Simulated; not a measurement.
# PGd, r2SCAN: a self-consistent calculation at fixed positions

Program: an electronic-structure code (development build), plane waves with its own PAW datasets. The cell is a known structure type with other elements put in, then strained and with its atoms displaced. It was generated, and needn't be a real material.

## Input

Lengths are in Å, energies in eV and positions fractional. Keys for the starting density, mixing and convergence are left out.

```yaml
crystal:
  lattice:
    - [0.001757, 2.962702, 2.943382]
    - [2.97367, 0.026929, 2.91821]
    - [2.998543, 2.962403, 0.002056]
  atoms:
    - { symbol: P, position: [0.025614, 0.001466, 0.984956] }
    - { symbol: Gd, position: [0.488679, 0.502245, 0.491634] }
kpoints:
  mp_grid: { grid: [5, 5, 5], shift: [0.5, 0.5, 0.0] }
magnetization:
  spin_polarized: true
scf:
  occupations: { method: fermi_dirac }
hamiltonian:
  pseudopotentials: { kind: paw }
  xc: r2scan
basis:
  ecutwfc: 500
```

## Result

- Free energy: -10108.8654 eV per cell, -5054.4327 eV per atom (its zero depends on the PAW datasets)
- Energy extrapolated to zero smearing: -10108.8638 eV per cell
- Valence electrons: 23
- k-points at the start of the run: 63
- Spin: collinear
- Total spin moment of the cell: about 7.0 μB

Electrons near each atom are the smooth valence density's integral over a sphere (radii in Å: P 1.39, Gd 1.40). The spheres may overlap, only waves up to 11 Å⁻¹ are summed, and the values aren't ionic charges. The spin moments are the program's own, from other spheres that don't overlap.

| Atom | Electrons | Spin moment, μB |
|---|---|---|
| P 1 | 4.56 | -0.10 |
| Gd 2 | 15.58 | 7.00 |

Long-wave Fourier components of the smooth valence density, as its integral over the cell times exp(-iG·r), in electrons:

| h k l | d, Å | Re | Im |
|---|---|---|---|
| 1 1 1 | 3.423 | -9.01 | -1.45 |
| 1 0 0 | 3.421 | -9.08 | -1.22 |
| 0 0 1 | 3.420 | -9.06 | -0.37 |
| 0 1 0 | 3.382 | -9.03 | 0.14 |
| 0 1 1 | 2.985 | 12.1 | 0.56 |
| 1 0 1 | 2.949 | 11.9 | 1.12 |
| 1 1 0 | 2.930 | 11.8 | 0.26 |
| 1 1 2 | 2.107 | 7.36 | 1.14 |
| 1 0 -1 | 2.099 | 7.38 | 0.02 |
| 1 -1 0 | 2.088 | 7.30 | 0.53 |
| 2 1 1 | 2.088 | 7.20 | 1.15 |
| 1 2 1 | 2.083 | 7.26 | 0.62 |
| 0 1 -1 | 2.069 | 7.17 | -0.49 |
| 0 1 2 | 1.802 | -5.47 | -0.50 |

This state isn't known to be the ground state.
